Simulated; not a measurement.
# NbF6Li2, r2SCAN: a self-consistent calculation at fixed positions

Program: an electronic-structure code (development build), plane waves with its own PAW datasets. The cell is strained, with displaced atoms. It was generated, and needn't be a real material.

## Input

Lengths are in Å, energies in eV and positions fractional. Keys for the starting density, mixing and convergence are left out.

```yaml
crystal:
  lattice:
    - [2.421983, 4.256658, -0.011115]
    - [-2.443733, 4.269215, -0.017813]
    - [0.006231, -0.015536, 4.544467]
  atoms:
    - { symbol: Nb, position: [0.023419, 0.98187, 0.997202] }
    - { symbol: F, position: [0.304355, 0.681172, 0.266571] }
    - { symbol: F, position: [0.001288, 0.315124, 0.241437] }
    - { symbol: F, position: [0.683751, 0.988118, 0.245208] }
    - { symbol: F, position: [0.021534, 0.653909, 0.724833] }
    - { symbol: F, position: [0.662201, 0.333017, 0.726573] }
    - { symbol: F, position: [0.329022, 0.003021, 0.753494] }
    - { symbol: Li, position: [0.292189, 0.341412, 0.518431] }
    - { symbol: Li, position: [0.644597, 0.663769, 0.494949] }
kpoints:
  mp_grid: { grid: [4, 4, 4], shift: [0.0, 0.0, 0.0] }
magnetization:
  spin_polarized: false
scf:
  occupations: { method: tetrahedron }
  lower_state_search: "off"
hamiltonian:
  pseudopotentials: { kind: paw }
  xc: r2scan
basis:
  ecutwfc: 500
```

## Result

- Free energy: -9843.3421 eV per cell, -1093.7047 eV per atom (its zero depends on the PAW datasets)
- Valence electrons: 61
- k-points at the start of the run: 36
- Spin: not polarised

Electrons near each atom are the smooth valence density's integral over a sphere (radii in Å: Nb 1.40, F 0.96, Li 1.40). The spheres may overlap, only waves up to 11 Å⁻¹ are summed, and the values aren't ionic charges.

| Atom | Electrons |
|---|---|
| Nb 1 | 11.92 |
| F 2 | 6.82 |
| F 3 | 6.80 |
| F 4 | 6.77 |
| F 5 | 6.80 |
| F 6 | 6.76 |
| F 7 | 6.81 |
| Li 8 | 4.24 |
| Li 9 | 3.63 |

Long-wave Fourier components of the smooth valence density, as its integral over the cell times exp(-iG·r), in electrons:

| h k l | d, Å | Re | Im |
|---|---|---|---|
| 0 0 1 | 4.544 | 2.77 | 0.29 |
| 1 1 0 | 4.263 | 7.64 | 0.06 |
| 0 1 0 | 4.235 | 7.06 | 1.00 |
| 1 0 0 | 4.217 | 8.28 | -2.82 |
| 1 1 -1 | 3.120 | 7.72 | -0.65 |
| 0 1 -1 | 3.107 | 9.23 | 1.31 |
| 1 1 1 | 3.099 | 7.27 | -1.31 |
| 1 0 -1 | 3.092 | 7.25 | 0.78 |
| 0 1 1 | 3.089 | 10.9 | -1.44 |
| 1 0 1 | 3.089 | 9.29 | -2.13 |
| 1 2 0 | 2.459 | -6.84 | 0.11 |
| 2 1 0 | 2.449 | -4.77 | 0.14 |
| 1 -1 0 | 2.433 | -6.45 | -0.38 |
| 0 0 2 | 2.272 | -18.9 | -2.51 |

This state isn't known to be the ground state.
